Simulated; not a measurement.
# Cl2Bi4, r2SCAN: a self-consistent calculation at fixed positions

Program: an electronic-structure code (development build), plane waves with its own PAW datasets. The cell is a known structure type with other elements put in, at an estimated volume. It was generated, and needn't be a real material.

## Input

Lengths are in Å, energies in eV and positions fractional. Keys for the starting density, mixing and convergence are left out.

```yaml
crystal:
  lattice:
    - [6.626347, 0.0, 0.0]
    - [0.0, 7.556729, 0.0]
    - [0.0, 0.0, 3.596532]
  atoms:
    - { symbol: Cl, position: [0.0, 0.0, 0.0] }
    - { symbol: Cl, position: [0.5, 0.5, 0.5] }
    - { symbol: Bi, position: [0.1764, 0.3638, 0.0] }
    - { symbol: Bi, position: [0.8236, 0.6362, 0.0] }
    - { symbol: Bi, position: [0.6764, 0.1362, 0.5] }
    - { symbol: Bi, position: [0.3236, 0.8638, 0.5] }
kpoints:
  mp_grid: { grid: [3, 3, 5], shift: [0.0, 0.5, 0.0] }
magnetization:
  spin_polarized: false
scf:
  occupations: { method: fermi_dirac }
  lower_state_search: "off"
hamiltonian:
  pseudopotentials: { kind: paw }
  xc: r2scan
basis:
  ecutwfc: 500
```

## Result

- Free energy: -51810.9989 eV per cell, -8635.1665 eV per atom (its zero depends on the PAW datasets)
- Energy extrapolated to zero smearing: -51810.9488 eV per cell
- Valence electrons: 74
- k-points at the start of the run: 12
- Spin: not polarised

Electrons near each atom are the smooth valence density's integral over a sphere (radii in Å: Cl 1.28, Bi 1.40). The spheres may overlap, only waves up to 11 Å⁻¹ are summed, and the values aren't ionic charges.

| Atom | Electrons |
|---|---|
| Cl 1 | 6.23 |
| Cl 2 | 6.23 |
| Bi 3 | 12.68 |
| Bi 4 | 12.68 |
| Bi 5 | 12.68 |
| Bi 6 | 12.68 |

Long-wave Fourier components of the smooth valence density, as its integral over the cell times exp(-iG·r), in electrons:

| h k l | d, Å | Re | Im |
|---|---|---|---|
| 1 1 0 | 4.982 | -2.72 | 0.00 |
| 1 -1 0 | 4.982 | -2.72 | 0.00 |
| 0 2 0 | 3.778 | 3.57 | 0.00 |
| 2 0 0 | 3.313 | -12.9 | 0.00 |
| 1 2 0 | 3.282 | 30.5 | 0.00 |
| 1 -2 0 | 3.282 | -30.5 | 0.00 |
| 0 1 1 | 3.248 | -14.5 | 0.00 |
| 0 1 -1 | 3.248 | -14.5 | 0.00 |
| 1 0 1 | 3.161 | 22.1 | 0.00 |
| 1 0 -1 | 3.161 | 22.1 | 0.00 |
| 2 1 0 | 3.034 | -19.1 | 0.00 |
| 2 -1 0 | 3.034 | 19.1 | 0.00 |
| 1 1 1 | 2.916 | -20.5 | 0.00 |
| 1 1 -1 | 2.916 | -20.5 | 0.00 |

This state isn't known to be the ground state.
